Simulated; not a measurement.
# Au4PbP4, r2SCAN: a self-consistent calculation at fixed positions

Program: an electronic-structure code (development build), plane waves with its own PAW datasets. The cell is a crystal's, with a point defect. It was generated, and needn't be a real material.

## Input

Lengths are in Å, energies in eV and positions fractional. Keys for the starting density, mixing and convergence are left out.

```yaml
crystal:
  lattice:
    - [3.431803, 0.026615, 0.041678]
    - [1.669144, -5.710303, 0.253668]
    - [-0.144468, 0.459389, -11.23535]
  atoms:
    - { symbol: Au, position: [0.243554, 0.557109, 0.746554] }
    - { symbol: Au, position: [0.774691, 0.453638, 0.243312] }
    - { symbol: Au, position: [0.022023, 0.008266, 0.997983] }
    - { symbol: Au, position: [0.005588, 0.996606, 0.495908] }
    - { symbol: Pb, position: [0.489253, 0.053194, 0.747973] }
    - { symbol: P, position: [0.196208, 0.592509, 0.954639] }
    - { symbol: P, position: [0.824368, 0.405443, 0.454122] }
    - { symbol: P, position: [0.785401, 0.416733, 0.045604] }
    - { symbol: P, position: [0.205957, 0.590172, 0.542651] }
kpoints:
  mp_grid: { grid: [5, 3, 2], shift: [0.5, 0.5, 0.0] }
magnetization:
  spin_polarized: false
scf:
  occupations: { method: gaussian, width: 0.0263 }
  lower_state_search: "off"
hamiltonian:
  pseudopotentials: { kind: paw }
  xc: r2scan
basis:
  ecutwfc: 500
```

## Result

- Free energy: -67612.0473 eV per cell, -7512.4497 eV per atom (its zero depends on the PAW datasets)
- Energy extrapolated to zero smearing: -67612.0467 eV per cell
- Valence electrons: 110
- k-points at the start of the run: 16
- Spin: not polarised

Electrons near each atom are the smooth valence density's integral over a sphere (radii in Å: Au 1.40, Pb 1.40, P 1.39). The spheres may overlap, only waves up to 11 Å⁻¹ are summed, and the values aren't ionic charges.

| Atom | Electrons |
|---|---|
| Au 1 | 18.01 |
| Au 2 | 17.97 |
| Au 3 | 17.91 |
| Au 4 | 17.85 |
| Pb 5 | 11.92 |
| P 6 | 4.85 |
| P 7 | 4.89 |
| P 8 | 5.01 |
| P 9 | 4.97 |

Long-wave Fourier components of the smooth valence density, as its integral over the cell times exp(-iG·r), in electrons:

| h k l | d, Å | Re | Im |
|---|---|---|---|
| 0 0 1 | 11.205 | 0.20 | 12.9 |
| 0 1 0 | 5.709 | 0.08 | -3.09 |
| 0 0 2 | 5.602 | 1.02 | -1.03 |
| 0 1 -1 | 5.263 | 8.11 | -11.8 |
| 0 1 1 | 4.926 | -8.97 | 9.13 |
| 0 1 -2 | 4.173 | 39.7 | -0.74 |
| 0 1 2 | 3.845 | 38.1 | 4.34 |
| 0 0 3 | 3.735 | -0.57 | -9.75 |
| 1 0 0 | 3.301 | 22.3 | -2.91 |
| 1 1 0 | 3.270 | 24.8 | -1.02 |
| 0 1 -3 | 3.249 | -1.15 | 7.92 |
| 1 1 -1 | 3.180 | 28.1 | 2.61 |
| 1 0 -1 | 3.168 | -27.2 | 9.11 |
| 1 0 1 | 3.166 | 26.7 | -9.63 |

This state isn't known to be the ground state.
